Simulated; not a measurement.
# Nd2S4Rb2, PBE +U: a self-consistent calculation at fixed positions

Program: an electronic-structure code (development build), plane waves with its own PAW datasets. The cell is strained, with displaced atoms. It was generated, and needn't be a real material.

## Input

Lengths are in Å, energies in eV and positions fractional. Keys for the starting density, mixing and convergence are left out.

```yaml
crystal:
  lattice:
    - [6.196684, -3.560785, 0.054259]
    - [-2.112767, 0.99116, 7.7175]
    - [-2.163818, -3.730971, 0.106145]
  atoms:
    - { symbol: Nd, position: [0.038932, 0.52904, 0.529686], spin: 3.0 }
    - { symbol: Nd, position: [0.487476, 0.467089, 0.969611], spin: 3.0 }
    - { symbol: S, position: [0.245107, 0.712701, 4.5e-05] }
    - { symbol: S, position: [0.70604, 0.72906, 0.529135] }
    - { symbol: S, position: [0.276199, 0.289547, 0.453493] }
    - { symbol: S, position: [0.74794, 0.29685, 0.064826] }
    - { symbol: Rb, position: [0.969263, 0.968062, 0.014448] }
    - { symbol: Rb, position: [0.498618, 0.008519, 0.460244] }
kpoints:
  mp_grid: { grid: [3, 3, 4], shift: [0.5, 0.0, 0.5] }
magnetization:
  spin_polarized: true
scf:
  occupations: { method: fermi_dirac }
hamiltonian:
  pseudopotentials: { kind: paw }
  xc: pbe
  hubbard:
    sites: [{ species: Nd, l: f, u_eff: 7.42 }]
    projectors: all-electron-ortho-atomic
basis:
  ecutwfc: 420
```

## Result

- Free energy: -24816.3600 eV per cell, -3102.0450 eV per atom (its zero depends on the PAW datasets)
- Energy extrapolated to zero smearing: -24816.3600 eV per cell
- Valence electrons: 70
- k-points at the start of the run: 18
- Spin: collinear
- Total spin moment of the cell: about 6.0 μB

Electrons near each atom are the smooth valence density's integral over a sphere (radii in Å: Nd 1.40, S 1.32, Rb 1.40). The spheres may overlap, only waves up to 11 Å⁻¹ are summed, and the values aren't ionic charges. The spin moments are the program's own, from other spheres that don't overlap.

| Atom | Electrons | Spin moment, μB |
|---|---|---|
| Nd 1 | 11.29 | 2.97 |
| Nd 2 | 11.42 | 2.94 |
| S 3 | 5.37 | -0.03 |
| S 4 | 5.29 | -0.03 |
| S 5 | 5.38 | -0.03 |
| S 6 | 5.34 | -0.03 |
| Rb 7 | 7.49 | 0.00 |
| Rb 8 | 7.51 | 0.00 |

Long-wave Fourier components of the smooth valence density, as its integral over the cell times exp(-iG·r), in electrons:

| h k l | d, Å | Re | Im |
|---|---|---|---|
| 0 1 0 | 7.728 | -13.2 | 1.07 |
| 1 0 0 | 6.858 | -2.74 | -2.34 |
| 1 -1 0 | 6.043 | 0.31 | -0.57 |
| 1 1 0 | 4.535 | 0.42 | 9.18 |
| 0 0 1 | 4.309 | 0.08 | -0.70 |
| 0 2 0 | 3.864 | 12.3 | 3.15 |
| 1 -2 0 | 3.863 | 2.89 | 2.11 |
| 0 1 1 | 3.845 | -3.66 | -5.91 |
| 0 1 -1 | 3.687 | 2.57 | 2.54 |
| 1 0 1 | 3.666 | -3.33 | 2.77 |
| 1 0 -1 | 3.632 | -3.91 | 1.26 |
| 1 -1 -1 | 3.559 | 12.4 | -4.02 |
| 2 -1 0 | 3.523 | -5.03 | 3.87 |
| 1 -1 1 | 3.460 | 11.4 | -0.47 |

This state isn't known to be the ground state. An open f shell has many self-consistent states, and a run often ends in a higher one.
